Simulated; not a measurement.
# Hg2Ce2Cs2Se6, a composed functional: a self-consistent calculation at fixed positions

Program: an electronic-structure code (development build), plane waves with its own PAW datasets. The cell is strained, with displaced atoms. It was generated, and needn't be a real material.

## Input

Lengths are in Å, energies in eV and positions fractional. Keys for the starting density, mixing and convergence are left out.

```yaml
crystal:
  lattice:
    - [4.348764, 0.014386, -0.0718]
    - [2.148444, -7.803989, 0.028464]
    - [0.185854, 0.0924, -11.507054]
  atoms:
    - { symbol: Hg, position: [0.421866, 0.109648, 0.751424] }
    - { symbol: Hg, position: [0.560702, 0.932352, 0.241532] }
    - { symbol: Ce, position: [0.989537, 0.022609, 0.998137] }
    - { symbol: Ce, position: [0.038332, 0.993277, 0.496638] }
    - { symbol: Cs, position: [0.698215, 0.543403, 0.75324] }
    - { symbol: Cs, position: [0.269121, 0.465153, 0.268843] }
    - { symbol: Se, position: [0.399562, 0.248205, 0.960677] }
    - { symbol: Se, position: [0.643915, 0.757588, 0.440385] }
    - { symbol: Se, position: [0.632261, 0.746296, 0.058455] }
    - { symbol: Se, position: [0.385414, 0.223967, 0.558796] }
    - { symbol: Se, position: [0.065818, 0.854268, 0.763002] }
    - { symbol: Se, position: [0.923157, 0.131173, 0.26019] }
kpoints:
  mp_grid: { grid: [4, 3, 2], shift: [0.0, 0.0, 0.0] }
magnetization:
  spin_polarized: false
scf:
  occupations: { method: fermi_dirac }
  lower_state_search: "off"
hamiltonian:
  pseudopotentials: { kind: paw }
  xc: { exchange: slater, correlation: lda }
basis:
  ecutwfc: 420
```

## Result

- Free energy: -83162.7191 eV per cell, -6930.2266 eV per atom (its zero depends on the PAW datasets)
- Energy extrapolated to zero smearing: -83162.4032 eV per cell
- Valence electrons: 178
- k-points at the start of the run: 14
- Spin: not polarised

Electrons near each atom are the smooth valence density's integral over a sphere (radii in Å: Hg 1.40, Ce 1.40, Cs 1.40, Se 1.40). The spheres may overlap, only waves up to 11 Å⁻¹ are summed, and the values aren't ionic charges.

| Atom | Electrons |
|---|---|
| Hg 1 | 18.66 |
| Hg 2 | 18.70 |
| Ce 3 | 9.30 |
| Ce 4 | 9.31 |
| Cs 5 | 6.68 |
| Cs 6 | 6.68 |
| Se 7 | 15.08 |
| Se 8 | 15.06 |
| Se 9 | 14.98 |
| Se 10 | 15.16 |
| Se 11 | 14.99 |
| Se 12 | 15.10 |

Long-wave Fourier components of the smooth valence density, as its integral over the cell times exp(-iG·r), in electrons:

| h k l | d, Å | Re | Im |
|---|---|---|---|
| 0 0 1 | 11.501 | 1.31 | -1.90 |
| 0 1 0 | 7.810 | 59.2 | -3.55 |
| 0 1 -1 | 6.510 | -13.9 | 2.49 |
| 0 1 1 | 6.413 | 11.1 | -2.96 |
| 0 0 2 | 5.751 | -13.4 | 2.27 |
| 0 1 -2 | 4.667 | -14.5 | 0.53 |
| 0 1 2 | 4.596 | -18.7 | -0.49 |
| 1 0 0 | 4.195 | -30.0 | 1.43 |
| 1 1 0 | 4.181 | -31.1 | 4.43 |
| 1 0 1 | 3.987 | 24.4 | 2.16 |
| 1 1 1 | 3.964 | -13.8 | 3.74 |
| 0 2 0 | 3.905 | -20.5 | -9.23 |
| 1 0 -1 | 3.896 | -28.5 | 1.97 |
| 1 1 -1 | 3.896 | 18.2 | 0.27 |

This state isn't known to be the ground state.
